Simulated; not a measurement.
# Mn2Rh4Sn2, a composed functional +U: a self-consistent calculation at fixed positions

Program: an electronic-structure code (development build), plane waves with its own PAW datasets. The cell is strained, with displaced atoms. It was generated, and needn't be a real material.

## Input

Lengths are in Å, energies in eV and positions fractional. Keys for the starting density, mixing and convergence are left out.

```yaml
crystal:
  lattice:
    - [-3.188235, 0.002575, 3.188698]
    - [3.191486, -0.005473, 3.191949]
    - [-0.008048, 6.374654, -0.002897]
  atoms:
    - { symbol: Mn, position: [0.984228, 0.081079, 0.01322] }
    - { symbol: Mn, position: [0.505802, 0.500929, 0.481815] }
    - { symbol: Rh, position: [0.028408, 0.512249, 0.294816] }
    - { symbol: Rh, position: [0.464435, 0.972314, 0.77901] }
    - { symbol: Rh, position: [0.001573, 0.514936, 0.701163] }
    - { symbol: Rh, position: [0.523548, 0.055066, 0.237828] }
    - { symbol: Sn, position: [0.01771, 0.95669, 0.505063] }
    - { symbol: Sn, position: [0.541575, 0.47568, 0.035124] }
kpoints:
  mp_grid: { grid: [4, 4, 3], shift: [0.5, 0.0, 0.0] }
magnetization:
  spin_polarized: false
scf:
  occupations: { method: fermi_dirac }
  lower_state_search: "off"
hamiltonian:
  pseudopotentials: { kind: paw }
  xc:
    exchange: { pbe: { weight: 1.0, kappa: 1.166, mu: 0.1383 } }
    correlation: pbesol
  hubbard:
    projectors: atomic
    sites:
      - { species: Mn, l: d, u_eff: 5.45 }
      - { species: Rh, l: d, u_eff: 0.58 }
basis:
  ecutwfc: 420
```

## Result

- Free energy: -45078.2193 eV per cell, -5634.7774 eV per atom (its zero depends on the PAW datasets)
- Energy extrapolated to zero smearing: -45078.1563 eV per cell
- Valence electrons: 126
- k-points at the start of the run: 24
- Spin: not polarised

Electrons near each atom are the smooth valence density's integral over a sphere (radii in Å: Mn 1.40, Rh 1.40, Sn 1.40). The spheres may overlap, only waves up to 11 Å⁻¹ are summed, and the values aren't ionic charges.

| Atom | Electrons |
|---|---|
| Mn 1 | 14.35 |
| Mn 2 | 14.45 |
| Rh 3 | 16.56 |
| Rh 4 | 16.19 |
| Rh 5 | 16.42 |
| Rh 6 | 16.53 |
| Sn 7 | 12.66 |
| Sn 8 | 12.57 |

Eigenvalues of the Hubbard occupation matrices (for one spin):

- Mn 1 3d: 0.08 0.13 0.91 0.94 0.96
- Mn 2 3d: 0.10 0.10 0.91 0.93 0.96
- Rh 3 4d: 0.86 0.90 0.91 0.92 0.94
- Rh 4 4d: 0.87 0.88 0.90 0.92 0.93
- Rh 5 4d: 0.85 0.89 0.91 0.92 0.93
- Rh 6 4d: 0.89 0.90 0.91 0.92 0.93

Long-wave Fourier components of the smooth valence density, as its integral over the cell times exp(-iG·r), in electrons:

| h k l | d, Å | Re | Im |
|---|---|---|---|
| 0 0 1 | 6.375 | -5.13 | -5.26 |
| 0 1 0 | 4.514 | -2.75 | -4.73 |
| 1 0 0 | 4.509 | 0.53 | -0.34 |
| 0 1 -1 | 3.688 | 21.0 | -13.6 |
| 1 0 1 | 3.683 | -2.51 | 7.57 |
| 0 1 1 | 3.680 | 6.20 | -6.91 |
| 1 0 -1 | 3.679 | -9.04 | 1.35 |
| 1 1 0 | 3.190 | -4.87 | 0.77 |
| 1 -1 0 | 3.190 | -9.50 | -3.48 |
| 0 0 2 | 3.187 | -3.05 | -1.76 |
| 1 -1 1 | 2.856 | 1.44 | 2.53 |
| 1 1 -1 | 2.854 | -7.10 | -3.22 |
| 1 1 1 | 2.852 | 12.3 | -10.9 |
| 1 -1 -1 | 2.850 | 1.15 | 8.77 |

A later search on this cell and these settings reached a state 1.9 meV per atom lower, so the state above isn't the ground state.
